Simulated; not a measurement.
# Ni2Si2Nb2, HSE06: a self-consistent calculation at fixed positions

Program: an electronic-structure code (development build), plane waves with its own PAW datasets. The cell is a known structure type with other elements put in, then strained and with its atoms displaced. It was generated, and needn't be a real material.

## Input

Lengths are in Å, energies in eV and positions fractional. Keys for the starting density, mixing and convergence are left out.

```yaml
crystal:
  lattice:
    - [3.487326, 0.006312, -0.000521]
    - [1.730673, -7.198063, 0.012462]
    - [0.000496, 0.005893, -3.343979]
  atoms:
    - { symbol: Ni, position: [0.29672, 0.415398, 0.74248] }
    - { symbol: Ni, position: [0.707753, 0.591158, 0.247027] }
    - { symbol: Si, position: [0.456646, 0.085381, 0.747554] }
    - { symbol: Si, position: [0.535726, 0.918007, 0.245504] }
    - { symbol: Nb, position: [0.102115, 0.801775, 0.749222] }
    - { symbol: Nb, position: [0.911398, 0.196561, 0.260779] }
kpoints:
  mp_grid: { grid: [3, 2, 3], shift: [0, 0, 0] }
magnetization:
  spin_polarized: false
scf:
  occupations: { method: fermi_dirac }
hamiltonian:
  pseudopotentials: { kind: paw }
  xc: hse06
basis:
  ecutwfc: 420
```

## Result

The hybrid ran on the mesh above. Its free energy and density were then corrected to a 5×3×5 mesh, by adding the change that a PBE run showed between the two meshes.

- Free energy: -22056.7510 eV per cell, -3676.1252 eV per atom (its zero depends on the PAW datasets)
- Valence electrons: 70
- k-points at the start of the run: 10
- Spin: not polarised

Electrons near each atom are the smooth valence density's integral over a sphere (radii in Å: Ni 1.38, Si 1.40, Nb 1.40). The spheres may overlap, only waves up to 11 Å⁻¹ are summed, and the values aren't ionic charges.

| Atom | Electrons |
|---|---|
| Ni 1 | 17.61 |
| Ni 2 | 17.63 |
| Si 3 | 4.65 |
| Si 4 | 4.66 |
| Nb 5 | 11.46 |
| Nb 6 | 11.47 |

Long-wave Fourier components of the smooth valence density, as its integral over the cell times exp(-iG·r), in electrons:

| h k l | d, Å | Re | Im |
|---|---|---|---|
| 0 1 0 | 7.201 | -16.1 | 0.58 |
| 0 2 0 | 3.601 | 2.28 | -0.73 |
| 1 0 0 | 3.392 | 1.76 | -0.51 |
| 1 1 0 | 3.387 | 1.59 | -0.24 |
| 0 0 1 | 3.344 | -0.95 | 0.00 |
| 0 1 -1 | 3.037 | -2.54 | 1.28 |
| 0 1 1 | 3.029 | 2.93 | 0.54 |
| 1 -1 0 | 2.826 | 15.0 | 0.24 |
| 1 2 0 | 2.817 | 14.4 | -0.97 |
| 0 2 -1 | 2.455 | 27.5 | -1.28 |
| 0 2 1 | 2.446 | -27.2 | 0.33 |
| 0 3 0 | 2.400 | -6.31 | -0.28 |
| 1 0 1 | 2.383 | 28.5 | 0.07 |
| 1 1 -1 | 2.380 | 28.8 | -1.60 |

This state isn't known to be the ground state.
